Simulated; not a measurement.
# Li7Cl8, r2SCAN: a self-consistent calculation at fixed positions

Program: an electronic-structure code (development build), plane waves with its own PAW datasets. The cell is a crystal's, with a point defect. It was generated, and needn't be a real material.

## Input

Lengths are in Å, energies in eV and positions fractional. Keys for the starting density, mixing and convergence are left out.

```yaml
crystal:
  lattice:
    - [0.0, 5.13539809, 5.13539809]
    - [5.13539809, 0.0, 5.13539809]
    - [5.13539809, 5.13539809, 0.0]
  atoms:
    - { symbol: Li, position: [0.0, 0.0, 0.5] }
    - { symbol: Li, position: [0.0, 0.5, 0.0] }
    - { symbol: Li, position: [0.0, 0.5, 0.5] }
    - { symbol: Li, position: [0.5, 0.0, 0.0] }
    - { symbol: Li, position: [0.5, 0.0, 0.5] }
    - { symbol: Li, position: [0.5, 0.5, 0.0] }
    - { symbol: Li, position: [0.5, 0.5, 0.5] }
    - { symbol: Cl, position: [0.25, 0.25, 0.25] }
    - { symbol: Cl, position: [0.250835396, 0.250835396, 0.749164604], spin: 0.1667 }
    - { symbol: Cl, position: [0.250835396, 0.749164604, 0.250835396], spin: 0.1667 }
    - { symbol: Cl, position: [0.250835396, 0.749164604, 0.749164604], spin: 0.1667 }
    - { symbol: Cl, position: [0.749164604, 0.250835396, 0.250835396], spin: 0.1667 }
    - { symbol: Cl, position: [0.749164604, 0.250835396, 0.749164604], spin: 0.1667 }
    - { symbol: Cl, position: [0.749164604, 0.749164604, 0.250835396], spin: 0.1667 }
    - { symbol: Cl, position: [0.75, 0.75, 0.75] }
kpoints:
  mp_grid: { grid: [3, 3, 3], shift: [0.0, 0.0, 0.0] }
magnetization:
  spin_polarized: true
scf:
  occupations: { method: gaussian, width: 0.0965 }
hamiltonian:
  pseudopotentials: { kind: paw }
  xc: r2scan
basis:
  ecutwfc: 500
```

## Result

- Free energy: -10131.9580 eV per cell, -675.4639 eV per atom (its zero depends on the PAW datasets)
- Energy extrapolated to zero smearing: -10131.9348 eV per cell
- Valence electrons: 77
- k-points at the start of the run: 4
- Spin: collinear
- Total spin moment of the cell: about 1.0 μB

Electrons near each atom are the smooth valence density's integral over a sphere (radii in Å: Li 1.40, Cl 1.28). The spheres may overlap, only waves up to 11 Å⁻¹ are summed, and the values aren't ionic charges. The spin moments are the program's own, from other spheres that don't overlap.

| Atom | Electrons | Spin moment, μB |
|---|---|---|
| Li 1 | 2.62 | 0.00 |
| Li 2 | 2.62 | 0.00 |
| Li 3 | 2.62 | 0.00 |
| Li 4 | 2.62 | 0.00 |
| Li 5 | 2.62 | 0.00 |
| Li 6 | 2.62 | 0.00 |
| Li 7 | 2.67 | 0.00 |
| Cl 8 | 6.27 | 0.03 |
| Cl 9 | 6.21 | 0.13 |
| Cl 10 | 6.21 | 0.13 |
| Cl 11 | 6.21 | 0.13 |
| Cl 12 | 6.21 | 0.13 |
| Cl 13 | 6.21 | 0.13 |
| Cl 14 | 6.21 | 0.13 |
| Cl 15 | 6.27 | 0.03 |

Long-wave Fourier components of the smooth valence density, as its integral over the cell times exp(-iG·r), in electrons:

| h k l | d, Å | Re | Im |
|---|---|---|---|
| 0 0 1 | 5.930 | -2.61 | 0.00 |
| 0 1 0 | 5.930 | -2.61 | 0.00 |
| 1 0 0 | 5.930 | -2.61 | 0.00 |
| 1 1 1 | 5.930 | -2.61 | 0.00 |
| 0 1 1 | 5.135 | -2.27 | 0.00 |
| 1 0 1 | 5.135 | -2.27 | 0.00 |
| 1 1 0 | 5.135 | -2.27 | 0.00 |
| 0 1 -1 | 3.631 | -1.92 | 0.00 |
| 1 0 -1 | 3.631 | -1.92 | 0.00 |
| 1 1 2 | 3.631 | -1.92 | 0.00 |
| 1 -1 0 | 3.631 | -1.92 | 0.00 |
| 1 2 1 | 3.631 | -1.92 | 0.00 |
| 2 1 1 | 3.631 | -1.92 | 0.00 |
| 0 1 2 | 3.097 | -1.77 | 0.00 |

This state isn't known to be the ground state.
